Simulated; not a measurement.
# Zn6CdTi, PBEsol: a self-consistent calculation at fixed positions

Program: an electronic-structure code (development build), plane waves with its own PAW datasets. The cell is a known structure type with other elements put in, at an estimated volume. It was generated, and needn't be a real material.

## Input

Lengths are in Å, energies in eV and positions fractional. Keys for the starting density, mixing and convergence are left out.

```yaml
crystal:
  lattice:
    - [5.653169, 0.0, 0.0]
    - [-2.826584, 4.895792, 0.0]
    - [-2.826584, 1.631931, 4.98871]
  atoms:
    - { symbol: Zn, position: [0.385, 0.96, 0.21] }
    - { symbol: Zn, position: [0.04, 0.215, 0.21] }
    - { symbol: Zn, position: [0.785, 0.615, 0.21] }
    - { symbol: Zn, position: [0.615, 0.04, 0.79] }
    - { symbol: Zn, position: [0.96, 0.785, 0.79] }
    - { symbol: Zn, position: [0.215, 0.385, 0.79] }
    - { symbol: Cd, position: [0.0, 0.0, 0.0] }
    - { symbol: Ti, position: [0.5, 0.5, 0.5] }
kpoints:
  mp_grid: { grid: [4, 4, 4], shift: [0.0, 0.0, 0.0] }
magnetization:
  spin_polarized: false
scf:
  occupations: { method: fermi_dirac }
  lower_state_search: "off"
hamiltonian:
  pseudopotentials: { kind: paw }
  xc: pbesol
basis:
  ecutwfc: 420
```

## Result

- Free energy: -30326.9815 eV per cell, -3790.8727 eV per atom (its zero depends on the PAW datasets)
- Energy extrapolated to zero smearing: -30326.9110 eV per cell
- Valence electrons: 104
- k-points at the start of the run: 14
- Spin: not polarised

Electrons near each atom are the smooth valence density's integral over a sphere (radii in Å: Zn 1.40, Cd 1.40, Ti 1.40). The spheres may overlap, only waves up to 11 Å⁻¹ are summed, and the values aren't ionic charges.

| Atom | Electrons |
|---|---|
| Zn 1 | 11.91 |
| Zn 2 | 11.91 |
| Zn 3 | 11.91 |
| Zn 4 | 11.91 |
| Zn 5 | 11.91 |
| Zn 6 | 11.91 |
| Cd 7 | 21.24 |
| Ti 8 | 10.88 |

Long-wave Fourier components of the smooth valence density, as its integral over the cell times exp(-iG·r), in electrons:

| h k l | d, Å | Re | Im |
|---|---|---|---|
| 0 0 1 | 4.989 | 22.6 | 0.00 |
| 0 1 0 | 4.653 | 16.0 | 0.00 |
| 1 0 0 | 4.653 | 16.0 | 0.00 |
| 1 -1 -1 | 4.653 | 16.0 | 0.00 |
| 0 1 1 | 4.097 | 25.7 | 0.00 |
| 1 -1 0 | 4.097 | 25.7 | 0.00 |
| 1 0 -1 | 4.097 | 25.7 | 0.00 |
| 0 1 -1 | 2.973 | 23.3 | 0.00 |
| 1 0 1 | 2.973 | 23.3 | 0.00 |
| 1 -1 -2 | 2.973 | 23.3 | 0.00 |
| 1 1 0 | 2.827 | -3.11 | 0.00 |
| 1 -2 -1 | 2.827 | -3.11 | 0.00 |
| 2 -1 -1 | 2.827 | -3.11 | 0.00 |
| 0 1 2 | 2.554 | -0.69 | 0.00 |

This state isn't known to be the ground state.
